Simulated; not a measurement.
# In8S8, PBE: a self-consistent calculation at fixed positions

Program: an electronic-structure code (development build), plane waves with its own PAW datasets. The cell is a slab in vacuum. It was generated, and needn't be a real material.

## Input

Lengths are in Å, energies in eV and positions fractional. Keys for the starting density, mixing and convergence are left out.

```yaml
crystal:
  lattice:
    - [3.707022, 0.0, 0.0]
    - [0.08247, -3.826279, 0.0]
    - [0.0, 0.0, 35.61101573]
  atoms:
    - { symbol: In, position: [0.032735, 0.984726, 0.31226992] }
    - { symbol: In, position: [0.990045, 0.999716, 0.61119724] }
    - { symbol: In, position: [0.416845, 0.565113, 0.46167284] }
    - { symbol: In, position: [0.359722, 0.571098, 0.76097755] }
    - { symbol: In, position: [0.922462, 0.045998, 0.2384848] }
    - { symbol: In, position: [0.887644, 0.064022, 0.53888377] }
    - { symbol: In, position: [0.545204, 0.463228, 0.38949034] }
    - { symbol: In, position: [0.495943, 0.514462, 0.68951623] }
    - { symbol: S, position: [0.993687, 0.004682, 0.38281534] }
    - { symbol: S, position: [0.949218, 0.037318, 0.68159274] }
    - { symbol: S, position: [0.46207, 0.5008, 0.23152202] }
    - { symbol: S, position: [0.429526, 0.535701, 0.53311779] }
    - { symbol: S, position: [0.946802, 0.008874, 0.4665479] }
    - { symbol: S, position: [0.916843, 0.040522, 0.76847798] }
    - { symbol: S, position: [0.50697, 0.501357, 0.31653151] }
    - { symbol: S, position: [0.453181, 0.540483, 0.61810746] }
kpoints:
  mp_grid: { grid: [5, 5, 1], shift: [0.0, 0.0, 0.0] }
magnetization:
  spin_polarized: false
scf:
  occupations: { method: fermi_dirac }
hamiltonian:
  pseudopotentials: { kind: paw }
  xc: pbe
basis:
  ecutwfc: 420
efield:
  axis: 3
  dipole_correction: true
```

## Result

- Free energy: -52002.4643 eV per cell, -3250.1540 eV per atom (its zero depends on the PAW datasets)
- Energy extrapolated to zero smearing: -52002.4118 eV per cell
- Valence electrons: 152
- k-points at the start of the run: 13
- Spin: not polarised

Electrons near each atom are the smooth valence density's integral over a sphere (radii in Å: In 1.40, S 1.32). The spheres may overlap, only waves up to 11 Å⁻¹ are summed, and the values aren't ionic charges.

| Atom | Electrons |
|---|---|
| In 1 | 11.60 |
| In 2 | 11.63 |
| In 3 | 11.63 |
| In 4 | 11.51 |
| In 5 | 11.49 |
| In 6 | 11.60 |
| In 7 | 11.61 |
| In 8 | 11.62 |
| S 9 | 5.48 |
| S 10 | 5.44 |
| S 11 | 5.33 |
| S 12 | 5.45 |
| S 13 | 5.46 |
| S 14 | 5.33 |
| S 15 | 5.41 |
| S 16 | 5.46 |

Long-wave Fourier components of the smooth valence density, as its integral over the cell times exp(-iG·r), in electrons:

| h k l | d, Å | Re | Im |
|---|---|---|---|
| 0 0 1 | 35.611 | -76.9 | 0.13 |
| 0 0 2 | 17.805 | -23.8 | -0.06 |
| 0 0 3 | 11.870 | 15.9 | -0.29 |
| 0 0 4 | 8.903 | 19.8 | 0.37 |
| 0 0 5 | 7.122 | 0.50 | 0.09 |
| 0 0 6 | 5.935 | -13.0 | -0.23 |
| 0 0 7 | 5.087 | -11.5 | -0.32 |
| 0 0 8 | 4.451 | 8.54 | 0.40 |
| 0 0 9 | 3.957 | 15.4 | 0.51 |
| 0 1 0 | 3.826 | 0.75 | 0.69 |
| 0 1 1 | 3.804 | -5.54 | -10.3 |
| 0 1 -1 | 3.804 | 4.77 | 10.4 |
| 0 1 2 | 3.741 | -1.25 | -9.36 |
| 0 1 -2 | 3.741 | 1.16 | 7.80 |

This state isn't known to be the ground state.
